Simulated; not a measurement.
# B3C6LiSr4, PBE: a self-consistent calculation at fixed positions

Program: an electronic-structure code (development build), plane waves with its own PAW datasets. The cell is a slab in vacuum. It was generated, and needn't be a real material.

## Input

Lengths are in Å, energies in eV and positions fractional. Keys for the starting density, mixing and convergence are left out.

```yaml
crystal:
  lattice:
    - [6.295505, 0.0, 0.0]
    - [-2.154917, 5.816683, 0.0]
    - [0.0, 0.0, 16.827527]
  atoms:
    - { symbol: B, position: [0.817298, 0.820599, 0.175018] }
    - { symbol: B, position: [0.551164, 0.047209, 0.025608] }
    - { symbol: B, position: [0.054103, 0.559122, 0.021282] }
    - { symbol: C, position: [0.641129, 0.647928, 0.165766] }
    - { symbol: C, position: [0.171334, 0.49969, 0.265167] }
    - { symbol: C, position: [0.000616, 0.006807, 0.175177] }
    - { symbol: C, position: [0.460891, 0.139782, 0.079575] }
    - { symbol: C, position: [0.501848, 0.17556, 0.264596] }
    - { symbol: C, position: [0.153673, 0.465498, 0.079168] }
    - { symbol: Li, position: [0.320262, 0.324646, 0.168563] }
    - { symbol: Sr, position: [0.042499, 0.043289, 0.023929] }
    - { symbol: Sr, position: [0.550833, 0.551545, 0.021646] }
    - { symbol: Sr, position: [0.321254, 0.821049, 0.170761] }
    - { symbol: Sr, position: [0.818863, 0.323285, 0.171015] }
kpoints:
  mp_grid: { grid: [3, 3, 1], shift: [0.0, 0.0, 0.0] }
magnetization:
  spin_polarized: false
scf:
  occupations: { method: fermi_dirac }
  lower_state_search: "off"
hamiltonian:
  pseudopotentials: { kind: paw }
  xc: pbe
basis:
  ecutwfc: 420
```

## Result

- Free energy: -16333.9007 eV per cell, -1166.7072 eV per atom (its zero depends on the PAW datasets)
- Energy extrapolated to zero smearing: -16333.6706 eV per cell
- Valence electrons: 76
- k-points at the start of the run: 5
- Spin: not polarised

Electrons near each atom are the smooth valence density's integral over a sphere (radii in Å: B 1.15, C 1.06, Li 1.40, Sr 1.40). The spheres may overlap, only waves up to 11 Å⁻¹ are summed, and the values aren't ionic charges.

| Atom | Electrons |
|---|---|
| B 1 | 4.50 |
| B 2 | 3.33 |
| B 3 | 3.10 |
| C 4 | 4.07 |
| C 5 | 3.09 |
| C 6 | 3.95 |
| C 7 | 4.12 |
| C 8 | 3.10 |
| C 9 | 4.00 |
| Li 10 | 3.26 |
| Sr 11 | 8.11 |
| Sr 12 | 8.14 |
| Sr 13 | 8.30 |
| Sr 14 | 8.27 |

Long-wave Fourier components of the smooth valence density, as its integral over the cell times exp(-iG·r), in electrons:

| h k l | d, Å | Re | Im |
|---|---|---|---|
| 0 0 1 | 16.828 | 46.8 | -44.5 |
| 0 0 2 | 8.414 | 2.26 | -37.4 |
| 1 0 0 | 5.903 | -2.12 | -3.80 |
| 0 1 0 | 5.817 | -1.74 | -3.40 |
| 0 0 3 | 5.609 | -6.34 | -7.11 |
| 1 0 1 | 5.571 | -3.15 | -0.02 |
| 1 0 -1 | 5.571 | 1.76 | -2.86 |
| 0 1 1 | 5.497 | -2.78 | 0.17 |
| 0 1 -1 | 5.497 | 2.13 | -2.09 |
| 1 -1 0 | 5.129 | 0.68 | 0.32 |
| 1 -1 1 | 4.906 | 5.85 | 5.37 |
| 1 -1 -1 | 4.906 | 5.45 | -4.95 |
| 1 0 2 | 4.832 | -0.40 | -0.03 |
| 1 0 -2 | 4.832 | 0.61 | -0.42 |

This state isn't known to be the ground state.
